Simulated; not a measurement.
# VH4, r2SCAN +U: a self-consistent calculation at fixed positions

Program: an electronic-structure code (development build), plane waves with its own PAW datasets. The cell is a crystal's, with a point defect. It was generated, and needn't be a real material.

## Input

Lengths are in Å, energies in eV and positions fractional. Keys for the starting density, mixing and convergence are left out.

```yaml
crystal:
  lattice:
    - [-2.204262, 0.060209, 2.188428]
    - [2.232243, -0.027331, 2.216409]
    - [-0.087541, 4.330421, 0.032878]
  atoms:
    - { symbol: V, position: [0.976879, 0.038679, 0.9859] }
    - { symbol: H, position: [0.982726, 0.491786, 0.248718] }
    - { symbol: H, position: [0.510534, 0.029719, 0.745667] }
    - { symbol: H, position: [0.00342, 0.511247, 0.756578] }
    - { symbol: H, position: [0.514125, 0.96893, 0.23214] }
kpoints:
  mp_grid: { grid: [6, 6, 4], shift: [0.5, 0.0, 0.0] }
magnetization:
  spin_polarized: true
scf:
  occupations: { method: methfessel_paxton, width: 0.0844 }
hamiltonian:
  pseudopotentials: { kind: paw }
  xc: r2scan
  hubbard:
    projectors: all-electron-ortho-atomic
    sites: [{ species: V, l: d, u: 4.61, j: 0.51 }]
basis:
  ecutwfc: 500
```

## Result

- Free energy: -2976.5796 eV per cell, -595.3159 eV per atom (its zero depends on the PAW datasets)
- Energy extrapolated to zero smearing: -2976.5798 eV per cell
- Valence electrons: 17
- k-points at the start of the run: 72
- Spin: collinear
- Total spin moment of the cell: about 2.1 μB

Electrons near each atom are the smooth valence density's integral over a sphere (radii in Å: V 1.40, H 0.66). The spheres may overlap, only waves up to 11 Å⁻¹ are summed, and the values aren't ionic charges. The spin moments are the program's own, from other spheres that don't overlap.

| Atom | Electrons | Spin moment, μB |
|---|---|---|
| V 1 | 12.10 | 1.34 |
| H 2 | 0.61 | 0.00 |
| H 3 | 0.65 | 0.00 |
| H 4 | 0.65 | 0.00 |
| H 5 | 0.64 | 0.00 |

Eigenvalues of the Hubbard occupation matrices (spin up; spin down):

- V 1 3d: 0.24 0.25 0.32 0.99 1.00; 0.01 0.01 0.21 0.21 0.28

Long-wave Fourier components of the smooth valence density, as its integral over the cell times exp(-iG·r), in electrons:

| h k l | d, Å | Re | Im |
|---|---|---|---|
| 0 0 1 | 4.327 | 10.2 | 0.92 |
| 0 1 0 | 3.145 | 8.15 | -2.05 |
| 1 0 0 | 3.104 | 8.23 | 1.42 |
| 1 0 1 | 2.570 | 7.20 | 1.71 |
| 0 1 -1 | 2.566 | 6.80 | -2.36 |
| 0 1 1 | 2.523 | 7.27 | -1.09 |
| 1 0 -1 | 2.477 | 6.96 | 0.41 |
| 1 -1 0 | 2.217 | 3.85 | 2.46 |
| 1 1 0 | 2.202 | 4.27 | -0.56 |
| 0 0 2 | 2.164 | 4.28 | 1.02 |
| 1 -1 1 | 2.006 | 5.10 | 2.61 |
| 1 1 1 | 1.975 | 5.20 | -0.08 |
| 1 1 -1 | 1.950 | 5.51 | -1.01 |
| 1 -1 -1 | 1.942 | 4.91 | 1.69 |

This state isn't known to be the ground state.
